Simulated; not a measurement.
# Te8Ge8, r2SCAN: a self-consistent calculation at fixed positions

Program: an electronic-structure code (development build), plane waves with its own PAW datasets. The cell is a slab in vacuum. It was generated, and needn't be a real material.

## Input

Lengths are in Å, energies in eV and positions fractional. Keys for the starting density, mixing and convergence are left out.

```yaml
crystal:
  lattice:
    - [4.163656, 0.0, 0.0]
    - [-2.230246, 3.779069, 0.0]
    - [0.0, 0.0, 37.662489]
  atoms:
    - { symbol: Te, position: [0.769592, 0.251422, 0.07094] }
    - { symbol: Te, position: [0.143535, 0.034052, 0.167214] }
    - { symbol: Te, position: [0.593839, 0.638674, 0.265721] }
    - { symbol: Te, position: [0.963811, 0.419534, 0.353834] }
    - { symbol: Te, position: [0.28581, 0.098545, 0.45835] }
    - { symbol: Te, position: [0.721964, 0.806442, 0.552884] }
    - { symbol: Te, position: [0.119061, 0.517204, 0.643517] }
    - { symbol: Te, position: [0.478809, 0.269282, 0.74292] }
    - { symbol: Ge, position: [0.112409, 0.902586, 0.030756] }
    - { symbol: Ge, position: [0.497486, 0.656319, 0.115883] }
    - { symbol: Ge, position: [0.90052, 0.367378, 0.214723] }
    - { symbol: Ge, position: [0.254861, 0.072162, 0.312521] }
    - { symbol: Ge, position: [0.648468, 0.757393, 0.412673] }
    - { symbol: Ge, position: [0.982266, 0.459717, 0.502697] }
    - { symbol: Ge, position: [0.441069, 0.243174, 0.592253] }
    - { symbol: Ge, position: [0.825335, 0.850131, 0.691538] }
kpoints:
  mp_grid: { grid: [5, 5, 1], shift: [0.0, 0.5, 0.0] }
magnetization:
  spin_polarized: false
scf:
  occupations: { method: fermi_dirac }
  lower_state_search: "off"
hamiltonian:
  pseudopotentials: { kind: paw }
  xc: r2scan
basis:
  ecutwfc: 500
```

## Result

- Free energy: -90378.4630 eV per cell, -5648.6539 eV per atom (its zero depends on the PAW datasets)
- Energy extrapolated to zero smearing: -90378.3577 eV per cell
- Valence electrons: 240
- k-points at the start of the run: 13
- Spin: not polarised

Electrons near each atom are the smooth valence density's integral over a sphere (radii in Å: Te 1.40, Ge 1.40). The spheres may overlap, only waves up to 11 Å⁻¹ are summed, and the values aren't ionic charges.

| Atom | Electrons |
|---|---|
| Te 1 | 14.08 |
| Te 2 | 14.04 |
| Te 3 | 14.05 |
| Te 4 | 14.03 |
| Te 5 | 14.07 |
| Te 6 | 14.13 |
| Te 7 | 14.03 |
| Te 8 | 13.91 |
| Ge 9 | 12.54 |
| Ge 10 | 12.54 |
| Ge 11 | 12.51 |
| Ge 12 | 12.63 |
| Ge 13 | 12.46 |
| Ge 14 | 12.54 |
| Ge 15 | 12.63 |
| Ge 16 | 12.46 |

Long-wave Fourier components of the smooth valence density, as its integral over the cell times exp(-iG·r), in electrons:

| h k l | d, Å | Re | Im |
|---|---|---|---|
| 0 0 1 | 37.663 | -50.7 | -44.5 |
| 0 0 2 | 18.831 | -3.50 | -51.3 |
| 0 0 3 | 12.554 | 13.2 | -20.9 |
| 0 0 4 | 9.416 | 5.63 | -9.07 |
| 0 0 5 | 7.532 | -14.5 | -6.44 |
| 0 0 6 | 6.277 | -7.87 | -12.4 |
| 0 0 7 | 5.380 | 2.60 | -20.7 |
| 0 0 8 | 4.708 | -8.75 | 2.13 |
| 0 0 9 | 4.185 | 0.76 | -0.52 |
| 0 1 0 | 3.779 | -3.37 | -7.79 |
| 0 0 10 | 3.766 | -13.0 | -3.42 |
| 0 1 1 | 3.760 | 13.5 | 0.06 |
| 0 1 -1 | 3.760 | 11.8 | -0.93 |
| 1 -1 0 | 3.707 | 19.2 | -17.4 |

This state isn't known to be the ground state.
